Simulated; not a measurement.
# HfDy2F6, a composed functional: a self-consistent calculation at fixed positions

Program: an electronic-structure code (development build), plane waves with its own PAW datasets. The cell is a known structure type with other elements put in, at an estimated volume. It was generated, and needn't be a real material.

## Input

Lengths are in Å, energies in eV and positions fractional. Keys for the starting density, mixing and convergence are left out.

```yaml
crystal:
  lattice:
    - [2.740861, 4.747306, 0.0]
    - [-2.740861, 4.747306, 0.0]
    - [0.0, 0.0, 5.118205]
  atoms:
    - { symbol: Hf, position: [0.0, 0.0, 0.0] }
    - { symbol: Dy, position: [0.3333, 0.3334, 0.5] }
    - { symbol: Dy, position: [0.6667, 0.6666, 0.5] }
    - { symbol: F, position: [0.0, 0.3278, 0.2554] }
    - { symbol: F, position: [0.6722, 0.0, 0.2554] }
    - { symbol: F, position: [0.3278, 0.6722, 0.2554] }
    - { symbol: F, position: [0.6722, 0.3278, 0.7446] }
    - { symbol: F, position: [0.3278, 0.0, 0.7446] }
    - { symbol: F, position: [0.0, 0.6722, 0.7446] }
kpoints:
  mp_grid: { grid: [4, 4, 4], shift: [0.0, 0.0, 0.5] }
magnetization:
  spin_polarized: false
scf:
  occupations: { method: gaussian, width: 0.0433 }
  lower_state_search: standard
hamiltonian:
  pseudopotentials: { kind: paw }
  xc: { exchange: r2scan, correlation: pbesol }
basis:
  ecutwfc: 500
```

## Result

- Free energy: -41872.6073 eV per cell, -4652.5119 eV per atom (its zero depends on the PAW datasets)
- Energy extrapolated to zero smearing: -41872.5995 eV per cell
- Valence electrons: 108
- k-points at the start of the run: 20
- Spin: not polarised

Electrons near each atom are the smooth valence density's integral over a sphere (radii in Å: Hf 1.40, Dy 1.40, F 0.96). The spheres may overlap, only waves up to 11 Å⁻¹ are summed, and the values aren't ionic charges.

| Atom | Electrons |
|---|---|
| Hf 1 | 23.93 |
| Dy 2 | 18.23 |
| Dy 3 | 18.23 |
| F 4 | 6.81 |
| F 5 | 6.81 |
| F 6 | 6.81 |
| F 7 | 6.81 |
| F 8 | 6.81 |
| F 9 | 6.81 |

Long-wave Fourier components of the smooth valence density, as its integral over the cell times exp(-iG·r), in electrons:

| h k l | d, Å | Re | Im |
|---|---|---|---|
| 0 0 1 | 5.118 | -12.4 | 0.00 |
| 0 1 0 | 4.747 | 6.12 | 0.00 |
| 1 0 0 | 4.747 | 6.14 | 0.00 |
| 1 1 0 | 4.747 | 6.14 | 0.00 |
| 0 1 1 | 3.481 | 33.0 | 0.00 |
| 0 1 -1 | 3.481 | 33.0 | 0.00 |
| 1 0 1 | 3.481 | 32.9 | 0.00 |
| 1 0 -1 | 3.481 | 32.9 | 0.00 |
| 1 1 1 | 3.481 | 32.9 | 0.00 |
| 1 1 -1 | 3.481 | 32.9 | 0.00 |
| 1 -1 0 | 2.741 | 24.6 | 0.00 |
| 1 2 0 | 2.741 | 24.6 | 0.00 |
| 2 1 0 | 2.741 | 24.6 | 0.00 |
| 0 0 2 | 2.559 | 8.43 | 0.00 |

This state isn't known to be the ground state.
